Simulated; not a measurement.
# Bi2As2O8, PBE: a self-consistent calculation at fixed positions

Program: an electronic-structure code (development build), plane waves with its own PAW datasets. The cell is strained, with displaced atoms. It was generated, and needn't be a real material.

## Input

Lengths are in Å, energies in eV and positions fractional. Keys for the starting density, mixing and convergence are left out.

```yaml
crystal:
  lattice:
    - [0.011627, 5.102852, -0.007185]
    - [5.092079, 0.011627, -0.005685]
    - [2.558399, 2.565513, -5.858079]
  atoms:
    - { symbol: Bi, position: [0.534965, 0.477885, 0.012326] }
    - { symbol: Bi, position: [0.256266, 0.765539, 0.471843] }
    - { symbol: As, position: [0.974797, 0.004826, 0.024205] }
    - { symbol: As, position: [0.729632, 0.22901, 0.499819] }
    - { symbol: O, position: [0.257196, 0.338181, 0.837847] }
    - { symbol: O, position: [0.080247, 0.222063, 0.332989] }
    - { symbol: O, position: [0.890108, 0.82081, 0.873426] }
    - { symbol: O, position: [0.676728, 0.523807, 0.295456] }
    - { symbol: O, position: [0.545065, 0.923385, 0.663685] }
    - { symbol: O, position: [0.688928, 0.069598, 0.176928] }
    - { symbol: O, position: [0.840835, 0.373646, 0.665511] }
    - { symbol: O, position: [0.130704, 0.780368, 0.141379] }
kpoints:
  mp_grid: { grid: [4, 4, 3], shift: [0.5, 0.0, 0.5] }
magnetization:
  spin_polarized: false
scf:
  occupations: { method: fermi_dirac }
  lower_state_search: "off"
hamiltonian:
  pseudopotentials: { kind: paw }
  xc: pbe
basis:
  ecutwfc: 420
```

## Result

- Free energy: -39036.3414 eV per cell, -3253.0284 eV per atom (its zero depends on the PAW datasets)
- Energy extrapolated to zero smearing: -39036.3414 eV per cell
- Valence electrons: 108
- k-points at the start of the run: 24
- Spin: not polarised

Electrons near each atom are the smooth valence density's integral over a sphere (radii in Å: Bi 1.40, As 1.40, O 0.95). The spheres may overlap, only waves up to 11 Å⁻¹ are summed, and the values aren't ionic charges.

| Atom | Electrons |
|---|---|
| Bi 1 | 12.62 |
| Bi 2 | 12.43 |
| As 3 | 17.13 |
| As 4 | 16.59 |
| O 5 | 5.60 |
| O 6 | 5.75 |
| O 7 | 5.73 |
| O 8 | 5.74 |
| O 9 | 5.86 |
| O 10 | 5.99 |
| O 11 | 5.66 |
| O 12 | 5.96 |

Long-wave Fourier components of the smooth valence density, as its integral over the cell times exp(-iG·r), in electrons:

| h k l | d, Å | Re | Im |
|---|---|---|---|
| 0 0 1 | 5.852 | 2.86 | -6.12 |
| 1 0 1 | 4.682 | 6.12 | -3.87 |
| 0 1 1 | 4.673 | 3.56 | 3.95 |
| 1 0 0 | 4.673 | 5.08 | 12.7 |
| 0 1 0 | 4.665 | 5.87 | -5.61 |
| 1 1 1 | 3.613 | -0.61 | -0.65 |
| 1 -1 0 | 3.596 | -0.91 | 0.19 |
| 1 0 2 | 3.103 | 9.92 | 4.73 |
| 0 1 2 | 3.100 | 6.74 | -7.79 |
| 1 0 -1 | 3.095 | 7.07 | 0.58 |
| 0 1 -1 | 3.093 | 1.56 | 7.70 |
| 1 1 2 | 3.079 | 37.5 | -1.35 |
| 1 1 0 | 3.069 | 31.0 | 2.09 |
| 1 -1 1 | 3.064 | 35.3 | -4.50 |

This state isn't known to be the ground state.
